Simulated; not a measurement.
# As2Mo2C3, PBEsol: a self-consistent calculation at fixed positions

Program: an electronic-structure code (development build), plane waves with its own PAW datasets. The cell is a known structure type with other elements put in, at an estimated volume. It was generated, and needn't be a real material.

## Input

Lengths are in Å, energies in eV and positions fractional. Keys for the starting density, mixing and convergence are left out.

```yaml
crystal:
  lattice:
    - [0.0, 3.196816, 0.0]
    - [5.650962, -1.598408, 0.0]
    - [2.150946, 0.0, -5.040382]
  atoms:
    - { symbol: As, position: [0.39147, 0.78294, 0.81937] }
    - { symbol: As, position: [0.60853, 0.21706, 0.18063] }
    - { symbol: Mo, position: [0.15766, 0.31532, 0.6741] }
    - { symbol: Mo, position: [0.84234, 0.68468, 0.3259] }
    - { symbol: C, position: [0.2512, 0.5024, 0.268] }
    - { symbol: C, position: [0.7488, 0.4976, 0.732] }
    - { symbol: C, position: [0.0, 0.0, 0.0] }
kpoints:
  mp_grid: { grid: [6, 4, 4], shift: [0.5, 0.0, 0.0] }
magnetization:
  spin_polarized: false
scf:
  occupations: { method: cold, width: 0.0506 }
  lower_state_search: "off"
hamiltonian:
  pseudopotentials: { kind: paw }
  xc: pbesol
basis:
  ecutwfc: 420
```

## Result

- Free energy: -20153.8167 eV per cell, -2879.1167 eV per atom (its zero depends on the PAW datasets)
- Energy extrapolated to zero smearing: -20153.8166 eV per cell
- Valence electrons: 70
- k-points at the start of the run: 48
- Spin: not polarised

Electrons near each atom are the smooth valence density's integral over a sphere (radii in Å: As 1.40, Mo 1.40, C 1.06). The spheres may overlap, only waves up to 11 Å⁻¹ are summed, and the values aren't ionic charges.

| Atom | Electrons |
|---|---|
| As 1 | 13.80 |
| As 2 | 13.80 |
| Mo 3 | 13.48 |
| Mo 4 | 13.48 |
| C 5 | 4.03 |
| C 6 | 4.03 |
| C 7 | 3.91 |

Long-wave Fourier components of the smooth valence density, as its integral over the cell times exp(-iG·r), in electrons:

| h k l | d, Å | Re | Im |
|---|---|---|---|
| 0 1 0 | 5.197 | -7.10 | 0.00 |
| 0 0 1 | 5.040 | 3.06 | 0.00 |
| 0 1 1 | 4.642 | 5.63 | 0.00 |
| 0 1 -1 | 3.067 | 12.6 | 0.00 |
| 1 0 0 | 3.056 | -4.63 | 0.00 |
| 1 -1 0 | 3.056 | -4.64 | 0.00 |
| 0 2 1 | 2.800 | -17.8 | 0.00 |
| 1 0 1 | 2.758 | 9.43 | 0.00 |
| 1 -1 -1 | 2.758 | 9.44 | 0.00 |
| 0 1 2 | 2.726 | -17.3 | 0.00 |
| 0 2 0 | 2.599 | -19.3 | 0.00 |
| 0 0 2 | 2.520 | -20.3 | 0.00 |
| 1 0 -1 | 2.489 | -22.4 | 0.00 |
| 1 -1 1 | 2.489 | -22.4 | 0.00 |

This state isn't known to be the ground state.
